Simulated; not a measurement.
# PCd, PBE: a self-consistent calculation at fixed positions

Program: an electronic-structure code (development build), plane waves with its own PAW datasets. The cell is a known structure type with other elements put in, then strained and with its atoms displaced. It was generated, and needn't be a real material.

## Input

Lengths are in Å, energies in eV and positions fractional. Keys for the starting density, mixing and convergence are left out.

```yaml
crystal:
  lattice:
    - [-0.096164, 2.841447, 2.878831]
    - [2.891206, -0.059298, 2.841965]
    - [2.941253, 2.854628, -0.109345]
  atoms:
    - { symbol: P, position: [0.984683, 0.970361, 0.076359] }
    - { symbol: Cd, position: [0.275977, 0.189756, 0.257088] }
kpoints:
  mp_grid: { grid: [5, 5, 5], shift: [0.0, 0.5, 0.0] }
magnetization:
  spin_polarized: false
scf:
  occupations: { method: fermi_dirac, width: 0.1188 }
  lower_state_search: "off"
hamiltonian:
  pseudopotentials: { kind: paw }
  xc: pbe
basis:
  ecutwfc: 420
```

## Result

- Free energy: -9009.2439 eV per cell, -4504.6220 eV per atom (its zero depends on the PAW datasets)
- Energy extrapolated to zero smearing: -9009.2115 eV per cell
- Valence electrons: 25
- k-points at the start of the run: 63
- Spin: not polarised

Electrons near each atom are the smooth valence density's integral over a sphere (radii in Å: P 1.39, Cd 1.40). The spheres may overlap, only waves up to 11 Å⁻¹ are summed, and the values aren't ionic charges.

| Atom | Electrons |
|---|---|
| P 1 | 4.52 |
| Cd 2 | 18.96 |

Long-wave Fourier components of the smooth valence density, as its integral over the cell times exp(-iG·r), in electrons:

| h k l | d, Å | Re | Im |
|---|---|---|---|
| 0 0 1 | 3.435 | 1.39 | -15.6 |
| 1 0 0 | 3.413 | -0.11 | -14.1 |
| 0 1 0 | 3.360 | 7.49 | -13.0 |
| 1 1 1 | 3.268 | -0.38 | 13.5 |
| 0 1 1 | 2.961 | -10.9 | -4.87 |
| 1 1 0 | 2.912 | -11.3 | -2.37 |
| 1 0 1 | 2.877 | -11.3 | 2.08 |
| 1 0 -1 | 2.130 | 10.3 | -0.93 |
| 1 -1 0 | 2.081 | 8.69 | -5.03 |
| 0 1 -1 | 2.073 | 9.15 | 4.24 |
| 1 1 2 | 2.046 | 9.71 | 0.97 |
| 1 2 1 | 2.026 | 8.31 | 4.90 |
| 2 1 1 | 2.021 | 9.61 | 0.04 |
| 1 -1 -1 | 1.807 | 3.90 | 7.08 |

This state isn't known to be the ground state.
